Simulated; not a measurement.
# Os2F2, PBEsol: a self-consistent calculation at fixed positions

Program: an electronic-structure code (development build), plane waves with its own PAW datasets. The cell is a known structure type with other elements put in, at an estimated volume. It was generated, and needn't be a real material.

## Input

Lengths are in Å, energies in eV and positions fractional. Keys for the starting density, mixing and convergence are left out.

```yaml
crystal:
  lattice:
    - [2.43323716, 2.43323716, 4.86647432]
    - [-2.43323716, 2.43323716, 0.0]
    - [2.43323716, 2.43323716, 0.0]
  atoms:
    - { symbol: Os, position: [0.25, 0.0, 0.25], spin: 2, spin_axis: [0.67409, 0.67409, 0.302] }
    - { symbol: Os, position: [0.75, 0.5, 0.25], spin: 2, spin_axis: [-0.61328, -0.61328, 0.49777] }
    - { symbol: F, position: [0.0, 0.0, 0.0] }
    - { symbol: F, position: [0.5, 0.5, 0.0] }
kpoints:
  mp_grid: { grid: [4, 5, 6], shift: [0.0, 0.5, 0.0] }
magnetization:
  noncollinear: true
  spin_orbit: false
scf:
  occupations: { method: fermi_dirac }
hamiltonian:
  pseudopotentials: { kind: paw }
  xc: pbesol
basis:
  ecutwfc: 420
```

## Result

- Free energy: -24090.2018 eV per cell, -6022.5505 eV per atom (its zero depends on the PAW datasets)
- Energy extrapolated to zero smearing: -24090.1288 eV per cell
- Valence electrons: 46
- k-points at the start of the run: 42
- Spin: spinor wavefunctions
- Total spin moment of the cell: about (0.1, 0.1, 1.9) μB

Electrons near each atom are the smooth valence density's integral over a sphere (radii in Å: Os 1.40, F 0.96). The spheres may overlap, only waves up to 11 Å⁻¹ are summed, and the values aren't ionic charges. The spin moments are the program's own, under a smooth weight round each atom that overlaps its neighbours', so an atom can show some of a neighbour's spin and they needn't add up to the total.

| Atom | Electrons | Spin moment (x, y, z), μB |
|---|---|---|
| Os 1 | 14.57 | 0.06, 0.06, 0.72 |
| Os 2 | 14.57 | 0.06, 0.06, 0.72 |
| F 3 | 6.76 | 0.01, 0.01, 0.20 |
| F 4 | 6.76 | 0.01, 0.01, 0.20 |

Long-wave Fourier components of the smooth valence density, as its integral over the cell times exp(-iG·r), in electrons:

| h k l | d, Å | Re | Im |
|---|---|---|---|
| 0 0 1 | 2.810 | 10.1 | -16.8 |
| 1 1 0 | 2.810 | 10.1 | -16.8 |
| 1 -1 0 | 2.810 | 10.1 | -16.8 |
| 2 0 1 | 2.810 | 10.1 | 16.8 |
| 1 1 1 | 2.433 | -4.88 | 0.00 |
| 1 -1 1 | 2.433 | -4.88 | 0.00 |
| 2 0 0 | 2.433 | -4.88 | 0.00 |
| 0 2 0 | 1.721 | 14.1 | 0.00 |
| 1 1 -1 | 1.721 | 14.1 | 0.00 |
| 1 -1 -1 | 1.721 | 14.1 | 0.00 |
| 2 0 2 | 1.721 | 14.1 | 0.00 |
| 3 1 1 | 1.721 | 14.1 | 0.00 |
| 3 -1 1 | 1.721 | 14.1 | 0.00 |
| 0 2 1 | 1.467 | 5.07 | -4.96 |

This state isn't known to be the ground state.
